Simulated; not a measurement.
# Fe2O2Cl2, a composed functional: a self-consistent calculation at fixed positions

Program: an electronic-structure code (development build), plane waves with its own PAW datasets. The cell is strained, with displaced atoms. It was generated, and needn't be a real material.

## Input

Lengths are in Å, energies in eV and positions fractional. Keys for the starting density, mixing and convergence are left out.

```yaml
crystal:
  lattice:
    - [3.842419, -0.116288, 0.189104]
    - [-0.102334, 3.272879, 0.033191]
    - [0.385771, 0.076943, 7.650489]
  atoms:
    - { symbol: Fe, position: [0.937552, 0.537549, 0.132141] }
    - { symbol: Fe, position: [0.517121, 0.054656, 0.897055] }
    - { symbol: O, position: [0.953936, 0.018534, 0.909157] }
    - { symbol: O, position: [0.505862, 0.441021, 0.061022] }
    - { symbol: Cl, position: [0.0213, 0.022903, 0.314118] }
    - { symbol: Cl, position: [0.510938, 0.567741, 0.679925] }
kpoints:
  mp_grid: { grid: [5, 6, 3], shift: [0.0, 0.5, 0.5] }
magnetization:
  spin_polarized: false
scf:
  occupations: { method: cold, width: 0.0139 }
  lower_state_search: "off"
hamiltonian:
  pseudopotentials: { kind: paw }
  xc: { exchange: { slater: 0.25, b88: 0.75 }, correlation: pbe }
basis:
  ecutwfc: 420
```

## Result

- Free energy: -12190.2572 eV per cell, -2031.7095 eV per atom (its zero depends on the PAW datasets)
- Energy extrapolated to zero smearing: -12190.2573 eV per cell
- Valence electrons: 58
- k-points at the start of the run: 45
- Spin: not polarised

Electrons near each atom are the smooth valence density's integral over a sphere (radii in Å: Fe 1.40, O 0.95, Cl 1.28). The spheres may overlap, only waves up to 11 Å⁻¹ are summed, and the values aren't ionic charges.

| Atom | Electrons |
|---|---|
| Fe 1 | 16.07 |
| Fe 2 | 16.69 |
| O 3 | 5.60 |
| O 4 | 5.66 |
| Cl 5 | 6.28 |
| Cl 6 | 6.18 |

Long-wave Fourier components of the smooth valence density, as its integral over the cell times exp(-iG·r), in electrons:

| h k l | d, Å | Re | Im |
|---|---|---|---|
| 0 0 1 | 7.621 | 27.0 | -1.12 |
| 1 0 0 | 3.822 | -1.06 | 7.58 |
| 0 0 2 | 3.810 | 1.81 | 0.34 |
| 1 0 1 | 3.563 | -1.25 | -13.5 |
| 1 0 -1 | 3.287 | -3.65 | 23.5 |
| 0 1 0 | 3.268 | 0.16 | -2.38 |
| 0 1 1 | 3.030 | 3.11 | 8.79 |
| 0 1 -1 | 2.977 | -1.22 | -15.9 |
| 1 0 2 | 2.845 | -2.95 | -8.64 |
| 1 0 -2 | 2.572 | -7.38 | 9.99 |
| 1 -1 0 | 2.565 | -5.98 | -7.54 |
| 0 0 3 | 2.540 | -5.87 | 3.93 |
| 0 1 2 | 2.511 | 8.38 | 25.7 |
| 1 -1 1 | 2.467 | -14.1 | -5.85 |

This state isn't known to be the ground state.
